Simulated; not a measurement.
# Tb4Al4Ge4, a composed functional: a self-consistent calculation at fixed positions

Program: an electronic-structure code (development build), plane waves with its own PAW datasets. The cell is a slab in vacuum. It was generated, and needn't be a real material.

## Input

Lengths are in Å, energies in eV and positions fractional. Keys for the starting density, mixing and convergence are left out.

```yaml
crystal:
  lattice:
    - [4.182599, 0.0, 0.0]
    - [2.104426, 7.506405, 0.0]
    - [0.0, 0.0, 24.01458413]
  atoms:
    - { symbol: Tb, position: [0.483976, 0.022243, 0.47832669] }
    - { symbol: Tb, position: [0.544089, 0.875001, 0.64604842] }
    - { symbol: Tb, position: [0.664397, 0.648846, 0.35395158] }
    - { symbol: Tb, position: [0.749001, 0.485689, 0.52021592] }
    - { symbol: Al, position: [0.861437, 0.269325, 0.40575767] }
    - { symbol: Al, position: [0.938555, 0.104363, 0.57553701] }
    - { symbol: Al, position: [0.137513, 0.72323, 0.45118461] }
    - { symbol: Al, position: [0.202196, 0.566383, 0.61827757] }
    - { symbol: Ge, position: [0.025305, 0.952514, 0.37993606] }
    - { symbol: Ge, position: [0.083186, 0.794299, 0.54727625] }
    - { symbol: Ge, position: [0.291813, 0.411683, 0.42048859] }
    - { symbol: Ge, position: [0.360727, 0.2492, 0.58813246] }
kpoints:
  mp_grid: { grid: [5, 3, 1], shift: [0.5, 0.0, 0.0] }
magnetization:
  spin_polarized: false
scf:
  occupations: { method: cold, width: 0.0283 }
  lower_state_search: "off"
hamiltonian:
  pseudopotentials: { kind: paw }
  xc:
    exchange: { pbe: { weight: 1.0, kappa: 0.98, mu: 0.2458 } }
    correlation: pbesol
efield:
  axis: 3
  dipole_correction: true
  amplitude: -0.173
basis:
  ecutwfc: 420
```

## Result

- Free energy: -59392.7868 eV per cell, -4949.3989 eV per atom (its zero depends on the PAW datasets)
- Energy extrapolated to zero smearing: -59392.7848 eV per cell
- Valence electrons: 144
- k-points at the start of the run: 8
- Spin: not polarised

Electrons near each atom are the smooth valence density's integral over a sphere (radii in Å: Tb 1.40, Al 1.40, Ge 1.40). The spheres may overlap, only waves up to 11 Å⁻¹ are summed, and the values aren't ionic charges.

| Atom | Electrons |
|---|---|
| Tb 1 | 16.88 |
| Tb 2 | 16.83 |
| Tb 3 | 16.86 |
| Tb 4 | 16.88 |
| Al 5 | 2.30 |
| Al 6 | 2.38 |
| Al 7 | 2.40 |
| Al 8 | 2.11 |
| Ge 9 | 13.04 |
| Ge 10 | 13.31 |
| Ge 11 | 13.27 |
| Ge 12 | 13.24 |

Long-wave Fourier components of the smooth valence density, as the integral over the cell of the density times exp(-iG·r), in electrons:

| h k l | d, Å | Re | Im |
|---|---|---|---|
| 0 0 1 | 24.015 | -118 | -4.11 |
| 0 0 2 | 12.007 | 56.5 | 4.72 |
| 0 0 3 | 8.005 | 0.62 | -0.41 |
| 0 1 0 | 7.506 | 5.98 | 17.9 |
| 0 1 1 | 7.165 | -0.33 | 1.12 |
| 0 1 -1 | 7.165 | -6.48 | -19.5 |
| 0 1 2 | 6.365 | -5.79 | -19.6 |
| 0 1 -2 | 6.365 | 1.04 | 2.21 |
| 0 0 4 | 6.004 | -24.3 | -7.09 |
| 0 1 3 | 5.476 | 6.85 | 19.5 |
| 0 1 -3 | 5.476 | 7.05 | 18.2 |
| 0 0 5 | 4.803 | 13.3 | 13.9 |
| 0 1 4 | 4.689 | -0.42 | 1.36 |
| 0 1 -4 | 4.689 | -12.9 | -23.4 |

A later search on this cell and these settings reached a state 3.5 meV per atom lower, so the state above isn't the ground state. Spin polarisation was switched off, and a magnetic state may lie much lower.
